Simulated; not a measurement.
# Pb2V2O6, r2SCAN +U: a self-consistent calculation at fixed positions

Program: an electronic-structure code (development build), plane waves with its own PAW datasets. The cell matches entry 4004043 of the Crystallography Open Database, at 0.964 times its volume per atom.

## Input

Lengths are in Å, energies in eV and positions fractional. Keys for the starting density, mixing and convergence are left out.

```yaml
crystal:
  lattice:
    - [3.76102754, 0.0, 0.0]
    - [0.0, 7.52205508, 0.0]
    - [0.0, 0.0, 4.64119972]
  atoms:
    - { symbol: Pb, position: [0.0, 0.0, 0.0] }
    - { symbol: Pb, position: [0.0, 0.5, 0.0] }
    - { symbol: V, position: [0.5, 0.25, 0.5674], spin: 2.0 }
    - { symbol: V, position: [0.5, 0.75, 0.5674], spin: -2.0 }
    - { symbol: O, position: [0.5, 0.25, 0.2102] }
    - { symbol: O, position: [0.5, 0.75, 0.2102] }
    - { symbol: O, position: [0.5, 0.0, 0.6915] }
    - { symbol: O, position: [0.5, 0.5, 0.6915] }
    - { symbol: O, position: [0.0, 0.25, 0.6915] }
    - { symbol: O, position: [0.0, 0.75, 0.6915] }
kpoints:
  mp_grid: { grid: [5, 3, 4], shift: [0.0, 0.0, 0.0] }
magnetization:
  spin_polarized: true
scf:
  occupations: { method: tetrahedron }
hamiltonian:
  pseudopotentials: { kind: paw }
  xc: r2scan
  hubbard:
    projectors: all-electron-ortho-atomic
    sites: [{ species: V, l: d, u: 7.27, j: 0.55 }]
basis:
  ecutwfc: 500
```

## Result

- Free energy: -33082.3771 eV per cell, -3308.2377 eV per atom (its zero depends on the PAW datasets)
- Valence electrons: 90
- k-points at the start of the run: 18
- Spin: collinear
- Total spin moment of the cell: about 0.0 μB

Electrons near each atom are the smooth valence density's integral over a sphere (radii in Å: Pb 1.40, V 1.40, O 0.95). The spheres may overlap, only waves up to 11 Å⁻¹ are summed, and the values aren't ionic charges. The spin moments are the program's own, from other spheres that don't overlap.

| Atom | Electrons | Spin moment, μB |
|---|---|---|
| Pb 1 | 11.96 | 0.00 |
| Pb 2 | 11.96 | 0.00 |
| V 3 | 13.40 | 0.78 |
| V 4 | 13.40 | -0.78 |
| O 5 | 5.76 | -0.12 |
| O 6 | 5.76 | 0.12 |
| O 7 | 5.80 | 0.00 |
| O 8 | 5.80 | 0.00 |
| O 9 | 5.80 | -0.01 |
| O 10 | 5.80 | 0.01 |

Long-wave Fourier components of the smooth valence density, as its integral over the cell times exp(-iG·r), in electrons:

| h k l | d, Å | Re | Im |
|---|---|---|---|
| 0 0 1 | 4.641 | -3.23 | 18.0 |
| 0 2 0 | 3.761 | -10.4 | 0.00 |
| 1 0 0 | 3.761 | -10.4 | 0.00 |
| 0 2 1 | 2.922 | 27.0 | 1.99 |
| 0 2 -1 | 2.922 | 27.0 | -1.99 |
| 1 0 1 | 2.922 | 27.0 | 1.99 |
| 1 0 -1 | 2.922 | 27.0 | -1.99 |
| 1 2 0 | 2.659 | 19.5 | 0.00 |
| 1 -2 0 | 2.659 | 19.5 | 0.00 |
| 0 0 2 | 2.321 | 2.32 | -23.6 |
| 1 2 1 | 2.308 | 5.91 | -15.5 |
| 1 2 -1 | 2.308 | 5.91 | 15.5 |
| 1 -2 1 | 2.308 | 5.91 | -15.5 |
| 1 -2 -1 | 2.308 | 5.91 | 15.5 |

This state isn't known to be the ground state.
